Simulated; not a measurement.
# Ag2N2Mn6O, PBEsol +U: a self-consistent calculation at fixed positions

Program: an electronic-structure code (development build), plane waves with its own PAW datasets. The cell is a crystal's, with a point defect. It was generated, and needn't be a real material.

## Input

Lengths are in Å, energies in eV and positions fractional. Keys for the starting density, mixing and convergence are left out.

```yaml
crystal:
  lattice:
    - [8.234743, -0.009385, -0.044145]
    - [-0.004693, 4.16639, -0.020171]
    - [-0.022072, -0.020171, 4.09581]
  atoms:
    - { symbol: Ag, position: [0.982369, 0.00645, 0.018542] }
    - { symbol: Ag, position: [0.516178, 0.003627, 0.00742] }
    - { symbol: "N", position: [0.235236, 0.493531, 0.493704] }
    - { symbol: "N", position: [0.761742, 0.515735, 0.528658] }
    - { symbol: Mn, position: [0.005845, 0.494005, 0.491766], spin: 4.5 }
    - { symbol: Mn, position: [0.505932, 0.55381, 0.491541], spin: 4.5 }
    - { symbol: Mn, position: [0.250796, 0.991353, 0.515897], spin: 4.5 }
    - { symbol: Mn, position: [0.745154, 0.995758, 0.497226], spin: -4.5 }
    - { symbol: Mn, position: [0.24807, 0.506047, 0.967654], spin: -4.5 }
    - { symbol: Mn, position: [0.748135, 0.492533, 0.00941], spin: -4.5 }
    - { symbol: O, position: [0.535792, 0.96076, 0.451963] }
kpoints:
  mp_grid: { grid: [3, 4, 5], shift: [0.0, 0.5, 0.0] }
magnetization:
  spin_polarized: true
scf:
  occupations: { method: methfessel_paxton, width: 0.2914 }
  lower_state_search: "off"
hamiltonian:
  pseudopotentials: { kind: paw }
  xc: pbesol
  hubbard:
    projectors: all-electron-ortho-atomic
    sites: [{ species: Mn, l: d, u_eff: 2.7 }]
total_charge: 1
basis:
  ecutwfc: 420
```

## Result

- Free energy: -39579.1835 eV per cell, -3598.1076 eV per atom (its zero depends on the PAW datasets)
- Energy extrapolated to zero smearing: -39579.1872 eV per cell
- Valence electrons: 143
- k-points at the start of the run: 30
- Spin: collinear
- Total spin moment of the cell: about 0.0 μB

Electrons near each atom are the smooth valence density's integral over a sphere (radii in Å: Ag 1.40, N 1.02, Mn 1.40, O 0.95). The spheres may overlap, only waves up to 11 Å⁻¹ are summed, and the values aren't ionic charges. The spin moments are the program's own, from other spheres that don't overlap.

| Atom | Electrons | Spin moment, μB |
|---|---|---|
| Ag 1 | 18.10 | 0.00 |
| Ag 2 | 18.57 | -0.04 |
| N 3 | 5.01 | -0.03 |
| N 4 | 4.97 | 0.05 |
| Mn 5 | 14.57 | 3.33 |
| Mn 6 | 15.02 | 3.14 |
| Mn 7 | 14.23 | 3.76 |
| Mn 8 | 15.11 | -3.15 |
| Mn 9 | 14.35 | -3.47 |
| Mn 10 | 14.38 | -3.56 |
| O 11 | 6.00 | 0.02 |

Long-wave Fourier components of the smooth valence density, as its integral over the cell times exp(-iG·r), in electrons:

| h k l | d, Å | Re | Im |
|---|---|---|---|
| 1 0 0 | 8.234 | -5.27 | 5.09 |
| 0 1 0 | 4.166 | 3.52 | 4.96 |
| 2 0 0 | 4.117 | 1.89 | -5.04 |
| 0 0 1 | 4.096 | -7.04 | -1.89 |
| 1 -1 0 | 3.721 | -6.68 | 9.86 |
| 1 1 0 | 3.714 | -5.82 | -1.51 |
| 1 0 -1 | 3.683 | 0.12 | 1.68 |
| 1 0 1 | 3.651 | 8.27 | 2.60 |
| 0 1 -1 | 2.935 | 6.50 | -2.62 |
| 2 -1 0 | 2.932 | 14.1 | -2.30 |
| 2 1 0 | 2.925 | 15.4 | 2.23 |
| 2 0 -1 | 2.919 | 7.34 | 10.6 |
| 0 1 1 | 2.906 | 6.76 | -9.20 |
| 2 0 1 | 2.888 | 6.18 | -3.22 |

This state isn't known to be the ground state.
